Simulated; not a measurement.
# K2ScF6Ca, a composed functional +U: a self-consistent calculation at fixed positions

Program: an electronic-structure code (development build), plane waves with its own PAW datasets. The cell is a known structure type with other elements put in, at an estimated volume. It was generated, and needn't be a real material.

## Input

Lengths are in Å, energies in eV and positions fractional. Keys for the starting density, mixing and convergence are left out.

```yaml
crystal:
  lattice:
    - [0.0, 4.242066, 4.242066]
    - [4.242066, 0.0, 4.242066]
    - [4.242066, 4.242066, 0.0]
  atoms:
    - { symbol: K, position: [0.25, 0.25, 0.25] }
    - { symbol: K, position: [0.75, 0.75, 0.75] }
    - { symbol: Sc, position: [0.0, 0.0, 0.0] }
    - { symbol: F, position: [0.7658, 0.2342, 0.2342] }
    - { symbol: F, position: [0.2342, 0.7658, 0.2342] }
    - { symbol: F, position: [0.2342, 0.7658, 0.7658] }
    - { symbol: F, position: [0.7658, 0.2342, 0.7658] }
    - { symbol: F, position: [0.2342, 0.2342, 0.7658] }
    - { symbol: F, position: [0.7658, 0.7658, 0.2342] }
    - { symbol: Ca, position: [0.5, 0.5, 0.5] }
kpoints:
  mp_grid: { grid: [4, 4, 4], shift: [0.0, 0.0, 0.0] }
magnetization:
  spin_polarized: false
scf:
  occupations: { method: fermi_dirac }
  lower_state_search: "off"
hamiltonian:
  pseudopotentials: { kind: paw }
  xc: { exchange: pbe, correlation: lyp }
  hubbard:
    projectors: all-electron-ortho-atomic
    sites: [{ species: Sc, l: d, u_eff: 6.92 }]
basis:
  ecutwfc: 420
```

## Result

- Free energy: -11901.2764 eV per cell, -1190.1276 eV per atom (its zero depends on the PAW datasets)
- Energy extrapolated to zero smearing: -11901.2256 eV per cell
- Valence electrons: 81
- k-points at the start of the run: 8
- Spin: not polarised

Electrons near each atom are the smooth valence density's integral over a sphere (radii in Å: K 1.40, Sc 1.40, F 0.96, Ca 1.40). The spheres may overlap, only waves up to 11 Å⁻¹ are summed, and the values aren't ionic charges.

| Atom | Electrons |
|---|---|
| K 1 | 7.84 |
| K 2 | 7.84 |
| Sc 3 | 10.31 |
| F 4 | 6.76 |
| F 5 | 6.76 |
| F 6 | 6.76 |
| F 7 | 6.76 |
| F 8 | 6.76 |
| F 9 | 6.76 |
| Ca 10 | 8.67 |

Eigenvalues of the Hubbard occupation matrices (for one spin):

- Sc 3 3d: 0.09 0.09 0.09 0.15 0.15

Long-wave Fourier components of the smooth valence density, as its integral over the cell times exp(-iG·r), in electrons:

| h k l | d, Å | Re | Im |
|---|---|---|---|
| 0 0 1 | 4.898 | 4.57 | 0.00 |
| 0 1 0 | 4.898 | 4.57 | 0.00 |
| 1 0 0 | 4.898 | 4.57 | 0.00 |
| 1 1 1 | 4.898 | 4.57 | 0.00 |
| 0 1 1 | 4.242 | 14.8 | 0.00 |
| 1 0 1 | 4.242 | 14.8 | 0.00 |
| 1 1 0 | 4.242 | 14.8 | 0.00 |
| 1 2 1 | 3.000 | 11.3 | 0.00 |
| 2 1 1 | 3.000 | 11.3 | 0.00 |
| 0 1 -1 | 3.000 | 11.3 | 0.00 |
| 1 0 -1 | 3.000 | 11.3 | 0.00 |
| 1 1 2 | 3.000 | 11.3 | 0.00 |
| 1 -1 0 | 3.000 | 11.3 | 0.00 |
| 0 1 2 | 2.558 | -0.45 | 0.00 |

This state isn't known to be the ground state.
